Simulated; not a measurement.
# C2N2H6, a composed functional: a self-consistent calculation at fixed positions

Program: an electronic-structure code (development build), plane waves with its own PAW datasets. The system is an isolated atom, molecule or cluster in a periodic box.

## Input

Lengths are in Å, energies in eV and positions fractional. Keys for the starting density, mixing and convergence are left out.

```yaml
crystal:
  lattice:
    - [11.605587, 0.0, 0.0]
    - [0.0, 12.132001, 0.0]
    - [0.0, 0.0, 10.477628]
  atoms:
    - { symbol: C, position: [0.403708658, 0.409787009, 0.560424994] }
    - { symbol: "N", position: [0.520067009, 0.411641813, 0.474271108] }
    - { symbol: "N", position: [0.509046106, 0.518350245, 0.407591241] }
    - { symbol: C, position: [0.591055678, 0.583246233, 0.433485136] }
    - { symbol: H, position: [0.411477383, 0.327604874, 0.612104007] }
    - { symbol: H, position: [0.342464581, 0.411468091, 0.5022906] }
    - { symbol: H, position: [0.411025997, 0.469244752, 0.620667722] }
    - { symbol: H, position: [0.505856263, 0.35667727, 0.403046085] }
    - { symbol: H, position: [0.657535419, 0.568932721, 0.488598067] }
    - { symbol: H, position: [0.578332972, 0.672395126, 0.379332278] }
kpoints:
  mp_grid: { grid: [1, 1, 1], shift: [0, 0, 0] }
magnetization:
  spin_polarized: false
scf:
  occupations: { method: fixed }
hamiltonian:
  pseudopotentials: { kind: paw }
  xc: { preset: r2scan0, exx: 0.209 }
basis:
  ecutwfc: 500
```

## Result

- Free energy: -1365.3861 eV per cell, -136.5386 eV per atom (its zero depends on the PAW datasets)
- Valence electrons: 24
- k-points at the start of the run: 1
- Spin: not polarised

Electrons near each atom are the smooth valence density's integral over a sphere (radii in Å: C 1.06, N 1.02, H 0.66). The spheres may overlap, only waves up to 11 Å⁻¹ are summed, and the values aren't ionic charges.

| Atom | Electrons |
|---|---|
| C 1 | 4.73 |
| N 2 | 5.29 |
| N 3 | 5.39 |
| C 4 | 4.79 |
| H 5 | 0.83 |
| H 6 | 1.11 |
| H 7 | 1.06 |
| H 8 | 0.99 |
| H 9 | 1.02 |
| H 10 | 0.73 |

Long-wave Fourier components of the smooth valence density, as its integral over the cell times exp(-iG·r), in electrons:

| h k l | d, Å | Re | Im |
|---|---|---|---|
| 0 1 0 | 12.132 | -19.8 | -3.22 |
| 1 0 0 | 11.606 | -20.6 | 0.26 |
| 0 0 1 | 10.478 | -20.7 | -3.57 |
| 1 1 0 | 8.386 | 13.8 | 2.65 |
| 1 -1 0 | 8.386 | 20.5 | -3.19 |
| 0 1 1 | 7.930 | 19.4 | 6.26 |
| 0 1 -1 | 7.930 | 14.9 | -0.13 |
| 1 0 1 | 7.777 | 20.5 | 3.24 |
| 1 0 -1 | 7.777 | 14.9 | -3.84 |
| 1 1 1 | 6.547 | -15.8 | -5.77 |
| 1 1 -1 | 6.547 | -7.95 | 0.82 |
| 1 -1 1 | 6.547 | -18.0 | 0.08 |
| 1 -1 -1 | 6.547 | -17.2 | 6.13 |
| 0 2 0 | 6.066 | 10.4 | 4.55 |

This state isn't known to be the ground state.
